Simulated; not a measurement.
# AuZn, a composed functional: a self-consistent calculation at fixed positions

Program: an electronic-structure code (development build), plane waves with its own PAW datasets. The cell is a known structure type with other elements put in, at an estimated volume. It was generated, and needn't be a real material.

## Input

Lengths are in Å, energies in eV and positions fractional. Keys for the starting density, mixing and convergence are left out.

```yaml
crystal:
  lattice:
    - [3.142464, 0.0, 0.0]
    - [0.0, 3.142464, 0.0]
    - [0.0, 0.0, 3.142464]
  atoms:
    - { symbol: Au, position: [0.0, 0.0, 0.0] }
    - { symbol: Zn, position: [0.5, 0.5, 0.5] }
kpoints:
  mp_grid: { grid: [6, 6, 6], shift: [0.5, 0.5, 0.5] }
magnetization:
  spin_polarized: false
scf:
  occupations: { method: fermi_dirac }
  lower_state_search: "off"
hamiltonian:
  pseudopotentials: { kind: paw }
  xc: { exchange: r2scan, correlation: pbe }
basis:
  ecutwfc: 500
```

## Result

- Free energy: -16487.3424 eV per cell, -8243.6712 eV per atom (its zero depends on the PAW datasets)
- Energy extrapolated to zero smearing: -16487.3371 eV per cell
- Valence electrons: 31
- k-points at the start of the run: 10
- Spin: not polarised

Electrons near each atom are the smooth valence density's integral over a sphere (radii in Å: Au 1.40, Zn 1.40). The spheres may overlap, only waves up to 11 Å⁻¹ are summed, and the values aren't ionic charges.

| Atom | Electrons |
|---|---|
| Au 1 | 17.96 |
| Zn 2 | 11.43 |

Long-wave Fourier components of the smooth valence density, as its integral over the cell times exp(-iG·r), in electrons:

| h k l | d, Å | Re | Im |
|---|---|---|---|
| 0 0 1 | 3.143 | 3.57 | 0.00 |
| 0 1 0 | 3.143 | 3.57 | 0.00 |
| 1 0 0 | 3.143 | 3.57 | 0.00 |
| 0 1 1 | 2.222 | 15.2 | 0.00 |
| 0 1 -1 | 2.222 | 15.2 | 0.00 |
| 1 0 1 | 2.222 | 15.2 | 0.00 |
| 1 0 -1 | 2.222 | 15.2 | 0.00 |
| 1 1 0 | 2.222 | 15.2 | 0.00 |
| 1 -1 0 | 2.222 | 15.2 | 0.00 |
| 0 0 2 | 1.571 | 9.44 | 0.00 |
| 0 2 0 | 1.571 | 9.44 | 0.00 |
| 2 0 0 | 1.571 | 9.44 | 0.00 |
| 0 1 2 | 1.405 | -1.43 | 0.00 |
| 0 1 -2 | 1.405 | -1.43 | 0.00 |

This state isn't known to be the ground state.
